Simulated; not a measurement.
# CrCl2, B3LYP: a self-consistent calculation at fixed positions

Program: an electronic-structure code (development build), plane waves with its own PAW datasets. The system is an isolated atom, molecule or cluster in a periodic box.

## Input

Lengths are in Å, energies in eV and positions fractional. Keys for the starting density, mixing and convergence are left out.

```yaml
crystal:
  lattice:
    - [14.811119, 0.0, 0.0]
    - [0.0, 14.811119, 0.0]
    - [0.0, 0.0, 14.811119]
  atoms:
    - { symbol: Cr, position: [0.5, 0.5, 0.5] }
    - { symbol: Cl, position: [0.5, 0.5, 0.655584713] }
    - { symbol: Cl, position: [0.5, 0.5, 0.344415287] }
kpoints:
  mp_grid: { grid: [1, 1, 1], shift: [0, 0, 0] }
magnetization:
  spin_polarized: false
scf:
  occupations: { method: cold, width: 0.0173 }
hamiltonian:
  pseudopotentials: { kind: paw }
  xc: b3lyp
basis:
  ecutwfc: 420
```

## Result

- Free energy: -5552.1117 eV per cell, -1850.7039 eV per atom (its zero depends on the PAW datasets)
- Valence electrons: 28
- k-points at the start of the run: 1
- Spin: not polarised

Electrons near each atom are the smooth valence density's integral over a sphere (radii in Å: Cr 1.40, Cl 1.28). The spheres may overlap, only waves up to 11 Å⁻¹ are summed, and the values aren't ionic charges.

| Atom | Electrons |
|---|---|
| Cr 1 | 12.72 |
| Cl 2 | 6.15 |
| Cl 3 | 6.15 |

Long-wave Fourier components of the smooth valence density, as its integral over the cell times exp(-iG·r), in electrons:

| h k l | d, Å | Re | Im |
|---|---|---|---|
| 0 0 1 | 14.811 | -21.1 | 0.00 |
| 0 1 0 | 14.811 | -27.3 | 0.00 |
| 1 0 0 | 14.811 | -27.3 | 0.00 |
| 0 1 1 | 10.473 | 20.6 | 0.00 |
| 0 1 -1 | 10.473 | 20.6 | 0.00 |
| 1 0 1 | 10.473 | 20.6 | 0.00 |
| 1 0 -1 | 10.473 | 20.6 | 0.00 |
| 1 1 0 | 10.473 | 26.6 | 0.00 |
| 1 -1 0 | 10.473 | 26.6 | 0.00 |
| 1 1 1 | 8.551 | -20.2 | 0.00 |
| 1 1 -1 | 8.551 | -20.2 | 0.00 |
| 1 -1 1 | 8.551 | -20.2 | 0.00 |
| 1 -1 -1 | 8.551 | -20.2 | 0.00 |
| 0 0 2 | 7.406 | 7.74 | 0.00 |

This state isn't known to be the ground state.
